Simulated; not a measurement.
# PdO2Ag2, a composed functional: a self-consistent calculation at fixed positions

Program: an electronic-structure code (development build), plane waves with its own PAW datasets. The cell matches entry 1509691 of the Crystallography Open Database, at 0.996 times its volume per atom.

## Input

Lengths are in Å, energies in eV and positions fractional. Keys for the starting density, mixing and convergence are left out.

```yaml
crystal:
  lattice:
    - [0.0, 3.003835, 0.0]
    - [4.548872, 0.0, 0.0]
    - [2.274436, 1.501917, -4.941932]
  atoms:
    - { symbol: Pd, position: [0.0, 0.0, 0.0], spin: 1.0 }
    - { symbol: O, position: [0.3627, 0.8627, 0.2746], spin: 0.0 }
    - { symbol: O, position: [0.6373, 0.1373, 0.7254], spin: 0.0 }
    - { symbol: Ag, position: [0.35758, 0.35758, 0.28484], spin: 0.0 }
    - { symbol: Ag, position: [0.64242, 0.64242, 0.71516], spin: 0.0 }
kpoints:
  mp_grid: { grid: [4, 3, 2], shift: [0, 0, 0] }
magnetization:
  spin_polarized: true
scf:
  occupations: { method: methfessel_paxton, width: 0.2763 }
hamiltonian:
  pseudopotentials: { kind: paw }
  xc:
    exchange: pbe
    correlation: pbe
    exx: [{ coeff: 0.191, omega: 0.676 }, { coeff: 0.124 }]
basis:
  ecutwfc: 420
```

## Result

The hybrid ran on the mesh above. Its free energy and density were then corrected to a 6×4×4 mesh, by adding the change that a PBE run showed between the two meshes.

- Free energy: -23290.2927 eV per cell, -4658.0585 eV per atom (its zero depends on the PAW datasets)
- Valence electrons: 68
- Spin: collinear, with every site's spin moment under 0.01 μB

Electrons near each atom are the smooth valence density's integral over a sphere (radii in Å: Pd 1.40, O 0.95, Ag 1.40). The spheres may overlap, only waves up to 11 Å⁻¹ are summed, and the values aren't ionic charges.

| Atom | Electrons |
|---|---|
| Pd 1 | 17.65 |
| O 2 | 5.64 |
| O 3 | 5.64 |
| Ag 4 | 17.99 |
| Ag 5 | 17.99 |

Long-wave Fourier components of the smooth valence density, as its integral over the cell times exp(-iG·r), in electrons:

| h k l | d, Å | Re | Im |
|---|---|---|---|
| 0 0 1 | 4.942 | 6.43 | 0.00 |
| 0 1 0 | 4.132 | 1.74 | 0.00 |
| 0 1 1 | 4.132 | 1.74 | 0.00 |
| 1 0 0 | 2.874 | -9.71 | 0.00 |
| 1 0 1 | 2.874 | -9.71 | 0.00 |
| 0 1 2 | 2.668 | 24.2 | 0.00 |
| 0 1 -1 | 2.668 | 24.2 | 0.00 |
| 1 1 1 | 2.507 | 24.0 | 0.00 |
| 1 -1 0 | 2.507 | 24.0 | 0.00 |
| 0 0 2 | 2.471 | -17.0 | 0.00 |
| 0 2 1 | 2.274 | 35.5 | 0.00 |
| 1 1 0 | 2.236 | 5.57 | 0.00 |
| 1 1 2 | 2.236 | 5.57 | 0.00 |
| 1 -1 1 | 2.236 | 5.57 | 0.00 |

This state isn't known to be the ground state.
